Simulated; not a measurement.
# Bi2HO5, r2SCAN: a self-consistent calculation at fixed positions

Program: an electronic-structure code (development build), plane waves with its own PAW datasets. The cell is disordered. It was generated, and needn't be a real material.

## Input

Lengths are in Å, energies in eV and positions fractional. Keys for the starting density, mixing and convergence are left out.

```yaml
crystal:
  lattice:
    - [4.514795, -0.558485, 0.640966]
    - [0.228781, 4.568782, -0.087512]
    - [-1.44726, -0.247683, 5.342196]
  atoms:
    - { symbol: Bi, position: [0.579819, 0.64689, 0.948242] }
    - { symbol: Bi, position: [0.986062, 0.753448, 0.506203] }
    - { symbol: H, position: [0.789034, 0.153145, 0.931041] }
    - { symbol: O, position: [0.735814, 0.244717, 0.621282] }
    - { symbol: O, position: [0.227292, 0.303609, 0.259526] }
    - { symbol: O, position: [0.777669, 0.252549, 0.247175] }
    - { symbol: O, position: [0.123874, 0.975484, 0.971987] }
    - { symbol: O, position: [0.473845, 0.960542, 0.350698] }
kpoints:
  mp_grid: { grid: [4, 4, 4], shift: [0.5, 0.0, 0.5] }
magnetization:
  spin_polarized: false
scf:
  occupations: { method: fermi_dirac, width: 0.1009 }
  lower_state_search: "off"
hamiltonian:
  pseudopotentials: { kind: paw }
  xc: r2scan
basis:
  ecutwfc: 500
```

## Result

- Free energy: -27662.2351 eV per cell, -3457.7794 eV per atom (its zero depends on the PAW datasets)
- Energy extrapolated to zero smearing: -27662.1607 eV per cell
- Valence electrons: 61
- k-points at the start of the run: 32
- Spin: not polarised

Electrons near each atom are the smooth valence density's integral over a sphere (radii in Å: Bi 1.40, H 0.66, O 0.95). The spheres may overlap, only waves up to 11 Å⁻¹ are summed, and the values aren't ionic charges.

| Atom | Electrons |
|---|---|
| Bi 1 | 12.42 |
| Bi 2 | 12.42 |
| H 3 | 0.44 |
| O 4 | 5.38 |
| O 5 | 5.26 |
| O 6 | 5.32 |
| O 7 | 5.36 |
| O 8 | 5.33 |

Long-wave Fourier components of the smooth valence density, as its integral over the cell times exp(-iG·r), in electrons:

| h k l | d, Å | Re | Im |
|---|---|---|---|
| 0 0 1 | 5.482 | -1.92 | -6.03 |
| 1 0 0 | 4.546 | 1.27 | 7.45 |
| 0 1 0 | 4.546 | 2.87 | 5.31 |
| 1 0 -1 | 3.733 | -5.15 | -2.62 |
| 0 1 -1 | 3.657 | 4.42 | 3.76 |
| 0 1 1 | 3.361 | -10.1 | -1.46 |
| 1 -1 0 | 3.360 | 1.46 | -5.43 |
| 1 0 1 | 3.305 | -14.1 | -1.55 |
| 1 1 0 | 3.087 | 5.26 | -3.63 |
| 1 -1 -1 | 2.901 | 10.2 | 3.76 |
| 1 1 -1 | 2.869 | 4.26 | -23.2 |
| 1 -1 1 | 2.830 | 15.8 | 10.3 |
| 0 0 2 | 2.741 | 7.69 | 5.62 |
| 1 1 1 | 2.540 | 5.04 | -7.52 |

This state isn't known to be the ground state.
